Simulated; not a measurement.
# Cl8K4Zn2, a composed functional: a self-consistent calculation at fixed positions

Program: an electronic-structure code (development build), plane waves with its own PAW datasets. The cell is a known structure type with other elements put in, at an estimated volume. It was generated, and needn't be a real material.

## Input

Lengths are in Å, energies in eV and positions fractional. Keys for the starting density, mixing and convergence are left out.

```yaml
crystal:
  lattice:
    - [0.0, 5.724059, 5.724059]
    - [5.724059, 0.0, 5.724059]
    - [5.724059, 5.724059, 0.0]
  atoms:
    - { symbol: Cl, position: [0.25286, 0.25286, 0.25286] }
    - { symbol: Cl, position: [0.25858, 0.74714, 0.74714] }
    - { symbol: Cl, position: [0.25286, 0.25286, 0.74142] }
    - { symbol: Cl, position: [0.74714, 0.25858, 0.74714] }
    - { symbol: Cl, position: [0.74142, 0.25286, 0.25286] }
    - { symbol: Cl, position: [0.74714, 0.74714, 0.74714] }
    - { symbol: Cl, position: [0.25286, 0.74142, 0.25286] }
    - { symbol: Cl, position: [0.74714, 0.74714, 0.25858] }
    - { symbol: K, position: [0.5, 0.5, 0.5] }
    - { symbol: K, position: [0.0, 0.5, 0.5] }
    - { symbol: K, position: [0.5, 0.5, 0.0] }
    - { symbol: K, position: [0.5, 0.0, 0.5] }
    - { symbol: Zn, position: [0.125, 0.125, 0.125] }
    - { symbol: Zn, position: [0.875, 0.875, 0.875] }
kpoints:
  mp_grid: { grid: [3, 3, 3], shift: [0.0, 0.0, 0.0] }
magnetization:
  spin_polarized: false
scf:
  occupations: { method: fermi_dirac }
  lower_state_search: "off"
hamiltonian:
  pseudopotentials: { kind: paw }
  xc: { exchange: { pbe: 0.65, b88: 0.35 }, correlation: lda }
basis:
  ecutwfc: 420
```

## Result

- Free energy: -21763.3873 eV per cell, -1554.5277 eV per atom (its zero depends on the PAW datasets)
- Energy extrapolated to zero smearing: -21763.3873 eV per cell
- Valence electrons: 116
- k-points at the start of the run: 4
- Spin: not polarised

Electrons near each atom are the smooth valence density's integral over a sphere (radii in Å: Cl 1.28, K 1.40, Zn 1.40). The spheres may overlap, only waves up to 11 Å⁻¹ are summed, and the values aren't ionic charges.

| Atom | Electrons |
|---|---|
| Cl 1 | 6.27 |
| Cl 2 | 6.27 |
| Cl 3 | 6.27 |
| Cl 4 | 6.27 |
| Cl 5 | 6.27 |
| Cl 6 | 6.27 |
| Cl 7 | 6.27 |
| Cl 8 | 6.27 |
| K 9 | 7.97 |
| K 10 | 7.97 |
| K 11 | 7.97 |
| K 12 | 7.97 |
| Zn 13 | 10.79 |
| Zn 14 | 10.79 |

Long-wave Fourier components of the smooth valence density, as its integral over the cell times exp(-iG·r), in electrons:

| h k l | d, Å | Re | Im |
|---|---|---|---|
| 0 0 1 | 6.610 | -1.43 | 0.00 |
| 0 1 0 | 6.610 | -1.43 | 0.00 |
| 1 0 0 | 6.610 | -1.43 | 0.00 |
| 1 1 1 | 6.610 | 1.43 | 0.00 |
| 0 1 -1 | 4.048 | 18.8 | 0.00 |
| 1 0 -1 | 4.048 | 18.8 | 0.00 |
| 1 1 2 | 4.048 | -18.8 | 0.00 |
| 1 2 1 | 4.048 | -18.8 | 0.00 |
| 1 -1 0 | 4.048 | 18.8 | 0.00 |
| 2 1 1 | 4.048 | -18.8 | 0.00 |
| 0 1 2 | 3.452 | -23.8 | 0.00 |
| 0 2 1 | 3.452 | -23.8 | 0.00 |
| 1 0 2 | 3.452 | -23.8 | 0.00 |
| 1 1 -1 | 3.452 | 23.8 | 0.00 |

This state isn't known to be the ground state.
